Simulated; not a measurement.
# Br4, PBE: a self-consistent calculation at fixed positions

Program: an electronic-structure code (development build), plane waves with its own PAW datasets. The cell is a known structure type with other elements put in, at an estimated volume. It was generated, and needn't be a real material.

## Input

Lengths are in Å, energies in eV and positions fractional. Keys for the starting density, mixing and convergence are left out.

```yaml
crystal:
  lattice:
    - [-3.2608, 0.0, 2.341087]
    - [0.0, -8.632759, 0.0]
    - [3.2608, 0.0, 2.341087]
  atoms:
    - { symbol: Br, position: [0.13, 0.9, 0.13] }
    - { symbol: Br, position: [0.63, 0.6, 0.63] }
    - { symbol: Br, position: [0.87, 0.1, 0.87] }
    - { symbol: Br, position: [0.37, 0.4, 0.37] }
kpoints:
  mp_grid: { grid: [5, 2, 5], shift: [0.0, 0.5, 0.0] }
magnetization:
  spin_polarized: false
scf:
  occupations: { method: cold, width: 0.0643 }
  lower_state_search: "off"
hamiltonian:
  pseudopotentials: { kind: paw }
  xc: pbe
basis:
  ecutwfc: 420
```

## Result

- Free energy: -11131.6277 eV per cell, -2782.9069 eV per atom (its zero depends on the PAW datasets)
- Energy extrapolated to zero smearing: -11131.6277 eV per cell
- Valence electrons: 28
- k-points at the start of the run: 9
- Spin: not polarised

Electrons near each atom are the smooth valence density's integral over a sphere (radii in Å: Br 1.40). The spheres may overlap, only waves up to 11 Å⁻¹ are summed, and the values aren't ionic charges.

| Atom | Electrons |
|---|---|
| Br 1 | 6.23 |
| Br 2 | 6.23 |
| Br 3 | 6.23 |
| Br 4 | 6.23 |

Long-wave Fourier components of the smooth valence density, as its integral over the cell times exp(-iG·r), in electrons:

| h k l | d, Å | Re | Im |
|---|---|---|---|
| 0 2 0 | 4.316 | 5.60 | 0.00 |
| 1 1 0 | 3.481 | 7.73 | 0.00 |
| 1 -1 0 | 3.481 | 7.73 | 0.00 |
| 0 1 1 | 3.481 | 7.73 | 0.00 |
| 0 1 -1 | 3.481 | 7.73 | 0.00 |
| 1 0 -1 | 3.261 | 12.5 | 0.00 |
| 0 2 1 | 2.854 | 7.08 | 0.00 |
| 0 2 -1 | 2.854 | -7.08 | 0.00 |
| 1 2 0 | 2.854 | 7.08 | 0.00 |
| 1 -2 0 | 2.854 | -7.08 | 0.00 |
| 1 2 -1 | 2.602 | 2.63 | 0.00 |
| 1 -2 -1 | 2.602 | 2.63 | 0.00 |
| 1 0 1 | 2.341 | -0.22 | 0.00 |
| 0 3 1 | 2.295 | -1.62 | 0.00 |

This state isn't known to be the ground state.
